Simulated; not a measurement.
# O6YbSr2Be, PBE: a self-consistent calculation at fixed positions

Program: an electronic-structure code (development build), plane waves with its own PAW datasets. The cell is a slab in vacuum. It was generated, and needn't be a real material.

## Input

Lengths are in Å, energies in eV and positions fractional. Keys for the starting density, mixing and convergence are left out.

```yaml
crystal:
  lattice:
    - [5.45204, 0.0, 0.0]
    - [0.015369, -7.938809, 0.0]
    - [0.0, 0.0, 12.890036]
  atoms:
    - { symbol: O, position: [0.394116, 0.145703, 0.136378] }
    - { symbol: O, position: [0.089924, 0.364437, 0.068935] }
    - { symbol: O, position: [0.450558, 0.646453, 0.160832] }
    - { symbol: O, position: [0.155894, 0.905391, 0.068125] }
    - { symbol: O, position: [0.872555, 0.607315, 0.157815] }
    - { symbol: O, position: [0.927995, 0.145491, 0.176556] }
    - { symbol: Yb, position: [0.16872, 0.650699, 0.060769] }
    - { symbol: Sr, position: [0.637046, 0.393298, 0.051136] }
    - { symbol: Sr, position: [0.599293, 0.880306, 0.060742] }
    - { symbol: Be, position: [0.11615, 0.114054, 0.074021] }
kpoints:
  mp_grid: { grid: [4, 3, 1], shift: [0.0, 0.5, 0.0] }
magnetization:
  spin_polarized: false
scf:
  occupations: { method: fermi_dirac }
  lower_state_search: "off"
hamiltonian:
  pseudopotentials: { kind: paw }
  xc: pbe
basis:
  ecutwfc: 420
```

## Result

- Free energy: -24377.2280 eV per cell, -2437.7228 eV per atom (its zero depends on the PAW datasets)
- Energy extrapolated to zero smearing: -24376.9706 eV per cell
- Valence electrons: 82
- k-points at the start of the run: 7
- Spin: not polarised

Electrons near each atom are the smooth valence density's integral over a sphere (radii in Å: O 0.95, Yb 1.40, Sr 1.40, Be 1.31). The spheres may overlap, only waves up to 11 Å⁻¹ are summed, and the values aren't ionic charges.

| Atom | Electrons |
|---|---|
| O 1 | 5.44 |
| O 2 | 5.46 |
| O 3 | 5.54 |
| O 4 | 5.69 |
| O 5 | 5.44 |
| O 6 | 5.34 |
| Yb 7 | 22.63 |
| Sr 8 | 8.04 |
| Sr 9 | 8.10 |
| Be 10 | 3.19 |

Long-wave Fourier components of the smooth valence density, as its integral over the cell times exp(-iG·r), in electrons:

| h k l | d, Å | Re | Im |
|---|---|---|---|
| 0 0 1 | 12.890 | 64.4 | -41.4 |
| 0 1 0 | 7.939 | -12.3 | 15.4 |
| 0 1 1 | 6.760 | -5.37 | 18.9 |
| 0 1 -1 | 6.760 | -16.4 | 9.63 |
| 0 0 2 | 6.445 | 26.8 | -56.1 |
| 1 0 0 | 5.452 | 7.40 | -15.6 |
| 1 0 1 | 5.021 | 0.66 | -18.6 |
| 1 0 -1 | 5.021 | 11.4 | -11.7 |
| 0 1 2 | 5.004 | 2.68 | 18.4 |
| 0 1 -2 | 5.004 | -17.5 | 3.23 |
| 1 1 0 | 4.498 | 6.84 | 6.25 |
| 1 -1 0 | 4.490 | -18.0 | 1.48 |
| 0 0 3 | 4.297 | -2.28 | -43.7 |
| 1 1 1 | 4.247 | 5.50 | 5.79 |

This state isn't known to be the ground state.
